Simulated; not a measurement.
# BaSnAg2Se4, a composed functional: a self-consistent calculation at fixed positions

Program: an electronic-structure code (development build), plane waves with its own PAW datasets. The cell is a known structure type with other elements put in, at an estimated volume, with no exact symmetry. It was generated, and needn't be a real material.

## Input

Lengths are in Å, energies in eV and positions fractional. Keys for the starting density, mixing and convergence are left out.

```yaml
crystal:
  lattice:
    - [-3.58382746, 4.26502412, 3.56307991]
    - [3.78340789, -4.16189817, 3.64848075]
    - [3.56271678, 4.14336293, -3.44095002]
  atoms:
    - { symbol: Ba, position: [0.048538, 0.039881, 0.003749] }
    - { symbol: Sn, position: [0.443563, 0.011692, 0.548656] }
    - { symbol: Ag, position: [0.26819, 0.530472, 0.744335] }
    - { symbol: Ag, position: [0.775516, 0.533461, 0.2854] }
    - { symbol: Se, position: [0.518189, 0.351598, 0.51638] }
    - { symbol: Se, position: [0.880696, 0.990469, 0.504585] }
    - { symbol: Se, position: [0.571812, 0.987514, 0.835433] }
    - { symbol: Se, position: [0.139263, 0.618059, 0.173109] }
kpoints:
  mp_grid: { grid: [3, 4, 3], shift: [0.5, 0.0, 0.5] }
magnetization:
  spin_polarized: false
scf:
  occupations: { method: methfessel_paxton, width: 0.0373 }
  lower_state_search: "off"
hamiltonian:
  pseudopotentials: { kind: paw }
  xc: { exchange: pbe, correlation: lda }
basis:
  ecutwfc: 420
```

## Result

- Free energy: -49412.2770 eV per cell, -6176.5346 eV per atom (its zero depends on the PAW datasets)
- Energy extrapolated to zero smearing: -49412.2770 eV per cell
- Valence electrons: 126
- k-points at the start of the run: 19
- Spin: not polarised

Electrons near each atom are the smooth valence density's integral over a sphere (radii in Å: Ba 1.40, Sn 1.40, Ag 1.40, Se 1.40). The spheres may overlap, only waves up to 11 Å⁻¹ are summed, and the values aren't ionic charges.

| Atom | Electrons |
|---|---|
| Ba 1 | 7.38 |
| Sn 2 | 13.09 |
| Ag 3 | 17.94 |
| Ag 4 | 18.08 |
| Se 5 | 15.35 |
| Se 6 | 15.10 |
| Se 7 | 15.77 |
| Se 8 | 15.19 |

Long-wave Fourier components of the smooth valence density, as its integral over the cell times exp(-iG·r), in electrons:

| h k l | d, Å | Re | Im |
|---|---|---|---|
| 1 0 0 | 5.549 | -10.7 | 0.47 |
| 1 -1 0 | 5.545 | -12.2 | 0.72 |
| 0 0 1 | 5.511 | -22.9 | 5.08 |
| 0 1 -1 | 5.392 | -12.6 | -9.91 |
| 0 1 0 | 5.290 | -5.19 | 4.24 |
| 1 0 -1 | 5.001 | -1.06 | 13.2 |
| 1 -1 1 | 4.203 | -46.2 | 11.5 |
| 1 -1 -1 | 3.669 | 16.1 | 14.7 |
| 1 1 -1 | 3.600 | 11.0 | -4.68 |
| 1 0 1 | 3.318 | 26.9 | -34.4 |
| 1 -2 1 | 3.264 | 22.9 | -19.9 |
| 2 -1 0 | 3.257 | 33.9 | 24.9 |
| 0 1 -2 | 3.179 | 36.8 | -27.4 |
| 0 1 1 | 3.117 | 3.40 | 30.0 |

This state isn't known to be the ground state.
